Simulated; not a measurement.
# Pb8Y4, r2SCAN: a self-consistent calculation at fixed positions

Program: an electronic-structure code (development build), plane waves with its own PAW datasets. The cell is a slab in vacuum. It was generated, and needn't be a real material.

## Input

Lengths are in Å, energies in eV and positions fractional. Keys for the starting density, mixing and convergence are left out.

```yaml
crystal:
  lattice:
    - [4.51541, 0.0, 0.0]
    - [-0.293425, 4.508568, 0.0]
    - [0.0, 0.0, 31.30281626]
  atoms:
    - { symbol: Pb, position: [0.689953, 0.785153, 0.44739588] }
    - { symbol: Pb, position: [0.707452, 0.199908, 0.71658174] }
    - { symbol: Pb, position: [0.223659, 0.820372, 0.3746508] }
    - { symbol: Pb, position: [0.163506, 0.272156, 0.63014174] }
    - { symbol: "Y", position: [0.679325, 0.269911, 0.35906932] }
    - { symbol: "Y", position: [0.721831, 0.743014, 0.6214458] }
    - { symbol: "Y", position: [0.237048, 0.262528, 0.45917673] }
    - { symbol: "Y", position: [0.190487, 0.753294, 0.72845894] }
    - { symbol: Pb, position: [0.726685, 0.848821, 0.27679147] }
    - { symbol: Pb, position: [0.759646, 0.26276, 0.53475346] }
    - { symbol: Pb, position: [0.261864, 0.329765, 0.27154106] }
    - { symbol: Pb, position: [0.212699, 0.77661, 0.54184822] }
kpoints:
  mp_grid: { grid: [4, 4, 1], shift: [0.5, 0.5, 0.0] }
magnetization:
  spin_polarized: false
scf:
  occupations: { method: fermi_dirac, width: 0.0292 }
  lower_state_search: "off"
hamiltonian:
  pseudopotentials: { kind: paw }
  xc: r2scan
efield:
  axis: 3
  dipole_correction: true
basis:
  ecutwfc: 500
```

## Result

- Free energy: -110808.6067 eV per cell, -9234.0506 eV per atom (its zero depends on the PAW datasets)
- Energy extrapolated to zero smearing: -110808.5944 eV per cell
- Valence electrons: 156
- k-points at the start of the run: 8
- Spin: not polarised

Electrons near each atom are the smooth valence density's integral over a sphere (radii in Å: Pb 1.40, Y 1.40). The spheres may overlap, only waves up to 11 Å⁻¹ are summed, and the values aren't ionic charges.

| Atom | Electrons |
|---|---|
| Pb 1 | 12.18 |
| Pb 2 | 12.16 |
| Pb 3 | 12.19 |
| Pb 4 | 12.13 |
| Y 5 | 8.83 |
| Y 6 | 8.81 |
| Y 7 | 8.86 |
| Y 8 | 8.73 |
| Pb 9 | 12.03 |
| Pb 10 | 12.12 |
| Pb 11 | 12.01 |
| Pb 12 | 12.12 |

Long-wave Fourier components of the smooth valence density, as its integral over the cell times exp(-iG·r), in electrons:

| h k l | d, Å | Re | Im |
|---|---|---|---|
| 0 0 1 | 31.303 | -93.4 | -4.35 |
| 0 0 2 | 15.651 | -7.08 | 0.48 |
| 0 0 3 | 10.434 | 24.4 | 4.91 |
| 0 0 4 | 7.826 | 16.1 | -3.09 |
| 0 0 5 | 6.261 | -17.6 | -0.81 |
| 0 0 6 | 5.217 | -18.1 | -1.59 |
| 0 1 0 | 4.509 | 8.77 | -1.61 |
| 1 0 0 | 4.506 | -0.02 | 0.62 |
| 0 0 7 | 4.472 | 17.3 | 6.06 |
| 0 1 1 | 4.463 | 1.16 | -3.28 |
| 0 1 -1 | 4.463 | -10.7 | 0.12 |
| 1 0 1 | 4.460 | -3.48 | 8.30 |
| 1 0 -1 | 4.460 | 1.07 | -8.26 |
| 0 1 2 | 4.332 | -10.5 | 11.2 |

This state isn't known to be the ground state.
